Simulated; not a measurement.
# F6CaPb, PBE: a self-consistent calculation at fixed positions

Program: an electronic-structure code (development build), plane waves with its own PAW datasets. The cell is strained, with displaced atoms. It was generated, and needn't be a real material.

## Input

Lengths are in Å, energies in eV and positions fractional. Keys for the starting density, mixing and convergence are left out.

```yaml
crystal:
  lattice:
    - [-0.061582, 4.154198, 4.31827]
    - [4.05716, -0.016593, 4.273281]
    - [4.052775, 4.104823, -0.012207]
  atoms:
    - { symbol: F, position: [0.728379, 0.255058, 0.253933] }
    - { symbol: F, position: [0.25228, 0.743247, 0.250561] }
    - { symbol: F, position: [0.256278, 0.7514, 0.752553] }
    - { symbol: F, position: [0.748763, 0.26314, 0.747021] }
    - { symbol: F, position: [0.237959, 0.259881, 0.747127] }
    - { symbol: F, position: [0.744547, 0.744138, 0.25121] }
    - { symbol: Ca, position: [0.493424, 0.49991, 0.502433] }
    - { symbol: Pb, position: [0.011772, 0.988369, 0.996965] }
kpoints:
  mp_grid: { grid: [4, 4, 4], shift: [0.5, 0.5, 0.0] }
magnetization:
  spin_polarized: false
scf:
  occupations: { method: fermi_dirac }
  lower_state_search: "off"
hamiltonian:
  pseudopotentials: { kind: paw }
  xc: pbe
basis:
  ecutwfc: 420
```

## Result

- Free energy: -18577.1237 eV per cell, -2322.1405 eV per atom (its zero depends on the PAW datasets)
- Energy extrapolated to zero smearing: -18577.1237 eV per cell
- Valence electrons: 66
- k-points at the start of the run: 32
- Spin: not polarised

Electrons near each atom are the smooth valence density's integral over a sphere (radii in Å: F 0.96, Ca 1.40, Pb 1.40). The spheres may overlap, only waves up to 11 Å⁻¹ are summed, and the values aren't ionic charges.

| Atom | Electrons |
|---|---|
| F 1 | 6.71 |
| F 2 | 6.74 |
| F 3 | 6.76 |
| F 4 | 6.71 |
| F 5 | 6.70 |
| F 6 | 6.68 |
| Ca 7 | 9.16 |
| Pb 8 | 12.13 |

Long-wave Fourier components of the smooth valence density, as its integral over the cell times exp(-iG·r), in electrons:

| h k l | d, Å | Re | Im |
|---|---|---|---|
| 1 0 0 | 4.878 | 1.68 | -1.03 |
| 0 1 0 | 4.810 | 1.06 | 0.71 |
| 0 0 1 | 4.800 | 2.33 | 0.28 |
| 1 1 1 | 4.781 | 3.94 | -0.03 |
| 1 1 0 | 4.301 | 29.2 | -0.19 |
| 1 0 1 | 4.137 | 28.7 | 0.72 |
| 0 1 1 | 4.085 | 28.7 | 1.00 |
| 2 1 1 | 2.993 | 1.88 | -0.34 |
| 1 0 -1 | 2.982 | 2.02 | -1.77 |
| 0 1 -1 | 2.971 | 2.00 | 0.99 |
| 1 2 1 | 2.942 | 1.88 | 0.19 |
| 1 -1 0 | 2.930 | 1.86 | -1.03 |
| 1 1 2 | 2.884 | 1.84 | 1.12 |
| 2 1 0 | 2.591 | 0.22 | -1.04 |

This state isn't known to be the ground state.
